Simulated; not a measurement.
# TmCd2, PBEsol: a self-consistent calculation at fixed positions

Program: an electronic-structure code (development build), plane waves with its own PAW datasets. The cell is strained, with displaced atoms. It was generated, and needn't be a real material.

## Input

Lengths are in Å, energies in eV and positions fractional. Keys for the starting density, mixing and convergence are left out.

```yaml
crystal:
  lattice:
    - [2.604928, 4.593853, 0.050981]
    - [-2.188943, 4.353684, -0.034487]
    - [0.059775, 0.00666, 3.330989]
  atoms:
    - { symbol: Tm, position: [0.999683, 0.962624, 0.9795] }
    - { symbol: Cd, position: [0.304587, 0.355533, 0.396014] }
    - { symbol: Cd, position: [0.704584, 0.651113, 0.523967] }
kpoints:
  mp_grid: { grid: [4, 5, 5], shift: [0.0, 0.0, 0.5] }
magnetization:
  spin_polarized: false
scf:
  occupations: { method: fermi_dirac }
  lower_state_search: "off"
hamiltonian:
  pseudopotentials: { kind: paw }
  xc: pbesol
basis:
  ecutwfc: 420
```

## Result

- Free energy: -29164.1206 eV per cell, -9721.3735 eV per atom (its zero depends on the PAW datasets)
- Energy extrapolated to zero smearing: -29163.9302 eV per cell
- Valence electrons: 63
- k-points at the start of the run: 51
- Spin: not polarised

Electrons near each atom are the smooth valence density's integral over a sphere (radii in Å: Tm 1.40, Cd 1.40). The spheres may overlap, only waves up to 11 Å⁻¹ are summed, and the values aren't ionic charges.

| Atom | Electrons |
|---|---|
| Tm 1 | 20.93 |
| Cd 2 | 18.87 |
| Cd 3 | 18.84 |

Long-wave Fourier components of the smooth valence density, as its integral over the cell times exp(-iG·r), in electrons:

| h k l | d, Å | Re | Im |
|---|---|---|---|
| 1 1 0 | 4.458 | -0.62 | 5.40 |
| 1 0 0 | 4.389 | 8.63 | 0.33 |
| 0 1 0 | 4.050 | -1.30 | 4.66 |
| 0 0 1 | 3.329 | -9.11 | -4.45 |
| 1 0 1 | 2.696 | 12.5 | 1.44 |
| 1 1 1 | 2.669 | 34.2 | 9.42 |
| 1 1 -1 | 2.666 | 19.5 | 0.04 |
| 2 1 0 | 2.640 | 37.4 | 1.63 |
| 1 0 -1 | 2.611 | 29.6 | -6.22 |
| 0 1 -1 | 2.610 | 34.5 | -4.12 |
| 0 1 1 | 2.535 | 18.8 | 6.32 |
| 1 2 0 | 2.421 | 34.7 | 4.64 |
| 1 -1 0 | 2.388 | 34.3 | -3.30 |
| 2 2 0 | 2.229 | 4.57 | 6.59 |

This state isn't known to be the ground state.
